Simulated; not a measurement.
# Pt6Eu2P2, r2SCAN: a self-consistent calculation at fixed positions

Program: an electronic-structure code (development build), plane waves with its own PAW datasets. The cell is a slab in vacuum. It was generated, and needn't be a real material.

## Input

Lengths are in Å, energies in eV and positions fractional. Keys for the starting density, mixing and convergence are left out.

```yaml
crystal:
  lattice:
    - [5.517855, 0.0, 0.0]
    - [-0.013616, -5.854283, 0.0]
    - [0.0, 0.0, 17.941037]
  atoms:
    - { symbol: Pt, position: [0.150329, 0.493036, 0.039332] }
    - { symbol: Pt, position: [0.86839, 0.002441, 0.196826] }
    - { symbol: Pt, position: [0.498887, 0.256164, 0.119181] }
    - { symbol: Pt, position: [0.503628, 0.768923, 0.115484] }
    - { symbol: Pt, position: [0.528536, 0.744145, 0.280991] }
    - { symbol: Pt, position: [0.523568, 0.26414, 0.278546] }
    - { symbol: Eu, position: [0.996756, 0.992628, 0.038984] }
    - { symbol: Eu, position: [0.008906, 0.501634, 0.195516] }
    - { symbol: P, position: [0.72493, 0.501961, 0.041183] }
    - { symbol: P, position: [0.295243, 0.004486, 0.196912] }
kpoints:
  mp_grid: { grid: [3, 3, 1], shift: [0.5, 0.0, 0.0] }
magnetization:
  spin_polarized: false
scf:
  occupations: { method: gaussian, width: 0.2573 }
  lower_state_search: standard
hamiltonian:
  pseudopotentials: { kind: paw }
  xc: r2scan
basis:
  ecutwfc: 500
```

## Result

- Free energy: -94288.7123 eV per cell, -9428.8712 eV per atom (its zero depends on the PAW datasets)
- Energy extrapolated to zero smearing: -94288.5341 eV per cell
- Valence electrons: 152
- k-points at the start of the run: 5
- Spin: not polarised

Electrons near each atom are the smooth valence density's integral over a sphere (radii in Å: Pt 1.40, Eu 1.40, P 1.39). The spheres may overlap, only waves up to 11 Å⁻¹ are summed, and the values aren't ionic charges.

| Atom | Electrons |
|---|---|
| Pt 1 | 17.03 |
| Pt 2 | 17.07 |
| Pt 3 | 17.12 |
| Pt 4 | 17.10 |
| Pt 5 | 16.80 |
| Pt 6 | 16.83 |
| Eu 7 | 14.65 |
| Eu 8 | 14.60 |
| P 9 | 4.76 |
| P 10 | 5.11 |

Long-wave Fourier components of the smooth valence density, as its integral over the cell times exp(-iG·r), in electrons:

| h k l | d, Å | Re | Im |
|---|---|---|---|
| 0 0 1 | 17.941 | 70.6 | -105 |
| 0 0 2 | 8.970 | -24.6 | -62.1 |
| 0 0 3 | 5.980 | -5.83 | -3.78 |
| 0 1 0 | 5.854 | -0.94 | -0.21 |
| 0 1 1 | 5.566 | -2.95 | -2.81 |
| 0 1 -1 | 5.566 | -1.97 | 2.56 |
| 1 0 0 | 5.518 | -15.8 | 3.79 |
| 1 0 1 | 5.274 | 21.5 | 16.2 |
| 1 0 -1 | 5.274 | 2.32 | -29.5 |
| 0 1 2 | 4.903 | -7.38 | -1.44 |
| 0 1 -2 | 4.903 | -5.96 | 3.33 |
| 1 0 2 | 4.700 | 24.2 | -22.3 |
| 1 0 -2 | 4.700 | 26.4 | -11.7 |
| 0 0 4 | 4.485 | 15.9 | -20.8 |

This state isn't known to be the ground state.
